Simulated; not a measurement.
# RhMn, r2SCAN: a self-consistent calculation at fixed positions

Program: an electronic-structure code (development build), plane waves with its own PAW datasets. The cell is a known structure type with other elements put in, at an estimated volume. It was generated, and needn't be a real material.

## Input

Lengths are in Å, energies in eV and positions fractional. Keys for the starting density, mixing and convergence are left out.

```yaml
crystal:
  lattice:
    - [2.73179, 0.0, 0.0]
    - [0.0, 2.73179, 0.0]
    - [0.0, 0.0, 3.652854]
  atoms:
    - { symbol: Rh, position: [0.5, 0.5, 0.5] }
    - { symbol: Mn, position: [0.0, 0.0, 0.0] }
kpoints:
  mp_grid: { grid: [7, 7, 5], shift: [0.0, 0.0, 0.0] }
magnetization:
  spin_polarized: false
scf:
  occupations: { method: tetrahedron }
  lower_state_search: "off"
hamiltonian:
  pseudopotentials: { kind: paw }
  xc: r2scan
basis:
  ecutwfc: 500
```

## Result

- Free energy: -10318.4001 eV per cell, -5159.2000 eV per atom (its zero depends on the PAW datasets)
- Valence electrons: 32
- k-points at the start of the run: 30
- Spin: not polarised

Electrons near each atom are the smooth valence density's integral over a sphere (radii in Å: Rh 1.40, Mn 1.40). The spheres may overlap, only waves up to 11 Å⁻¹ are summed, and the values aren't ionic charges.

| Atom | Electrons |
|---|---|
| Rh 1 | 16.38 |
| Mn 2 | 14.60 |

Long-wave Fourier components of the smooth valence density, as the integral over the cell of the density times exp(-iG·r), in electrons:

| h k l | d, Å | Re | Im |
|---|---|---|---|
| 0 0 1 | 3.653 | -0.75 | 0.00 |
| 0 1 0 | 2.732 | -0.07 | 0.00 |
| 1 0 0 | 2.732 | -0.07 | 0.00 |
| 0 1 1 | 2.188 | 15.6 | 0.00 |
| 0 1 -1 | 2.188 | 15.6 | 0.00 |
| 1 0 1 | 2.188 | 15.6 | 0.00 |
| 1 0 -1 | 2.188 | 15.6 | 0.00 |
| 1 1 0 | 1.932 | 13.4 | 0.00 |
| 1 -1 0 | 1.932 | 13.4 | 0.00 |
| 0 0 2 | 1.826 | 12.4 | 0.00 |
| 1 1 1 | 1.708 | 1.17 | 0.00 |
| 1 1 -1 | 1.708 | 1.17 | 0.00 |
| 1 -1 1 | 1.708 | 1.17 | 0.00 |
| 1 -1 -1 | 1.708 | 1.17 | 0.00 |

This state isn't known to be the ground state. Spin polarisation was switched off, and a magnetic state may lie much lower.
